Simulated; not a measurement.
# Zn4Sc2, a composed functional: a self-consistent calculation at fixed positions

Program: an electronic-structure code (development build), plane waves with its own PAW datasets. The cell is a known structure type with other elements put in, at an estimated volume. It was generated, and needn't be a real material.

## Input

Lengths are in Å, energies in eV and positions fractional. Keys for the starting density, mixing and convergence are left out.

```yaml
crystal:
  lattice:
    - [-2.164491, 3.392973, 3.70937]
    - [4.328982, 0.0, 0.0]
    - [2.164491, 3.392973, -3.70937]
  atoms:
    - { symbol: Zn, position: [0.205, 0.167, 0.871] }
    - { symbol: Zn, position: [0.629, 0.167, 0.295] }
    - { symbol: Zn, position: [0.795, 0.833, 0.129] }
    - { symbol: Zn, position: [0.371, 0.833, 0.705] }
    - { symbol: Sc, position: [0.81, 0.56, 0.69] }
    - { symbol: Sc, position: [0.19, 0.44, 0.31] }
kpoints:
  mp_grid: { grid: [2, 3, 2], shift: [0, 0, 0] }
magnetization:
  spin_polarized: false
scf:
  occupations: { method: fermi_dirac }
hamiltonian:
  pseudopotentials: { kind: paw }
  xc:
    exchange: pbe
    correlation: pbe
    exx: { coeff: 0.115, omega: 0.213 }
basis:
  ecutwfc: 420
```

## Result

The hybrid ran on the mesh above. Its free energy and density were then corrected to a 4×5×4 mesh, by adding the change that a PBE run showed between the two meshes.

- Free energy: -17549.5347 eV per cell, -2924.9224 eV per atom (its zero depends on the PAW datasets)
- Valence electrons: 70
- k-points at the start of the run: 6
- Spin: not polarised

Electrons near each atom are the smooth valence density's integral over a sphere (radii in Å: Zn 1.40, Sc 1.40). The spheres may overlap, only waves up to 11 Å⁻¹ are summed, and the values aren't ionic charges.

| Atom | Electrons |
|---|---|
| Zn 1 | 11.45 |
| Zn 2 | 11.45 |
| Zn 3 | 11.45 |
| Zn 4 | 11.45 |
| Sc 5 | 9.37 |
| Sc 6 | 9.37 |

Long-wave Fourier components of the smooth valence density, as the integral over the cell of the density times exp(-iG·r), in electrons:

| h k l | d, Å | Re | Im |
|---|---|---|---|
| 0 0 1 | 5.007 | 2.13 | 0.00 |
| 1 0 0 | 5.007 | -2.13 | 0.00 |
| 0 1 0 | 3.739 | 5.08 | 0.00 |
| 1 -1 -1 | 3.739 | 5.07 | 0.00 |
| 1 0 -1 | 3.709 | -8.24 | 0.00 |
| 1 0 1 | 3.393 | 18.4 | 0.00 |
| 0 1 -1 | 2.602 | 13.8 | 0.00 |
| 1 1 0 | 2.602 | -13.8 | 0.00 |
| 1 -1 -2 | 2.602 | 13.8 | 0.00 |
| 2 -1 -1 | 2.602 | -13.8 | 0.00 |
| 0 1 2 | 2.513 | 23.2 | 0.00 |
| 1 1 1 | 2.513 | 23.2 | 0.00 |
| 1 -1 1 | 2.513 | 23.2 | 0.00 |
| 2 -1 0 | 2.513 | 23.2 | 0.00 |

This state isn't known to be the ground state.
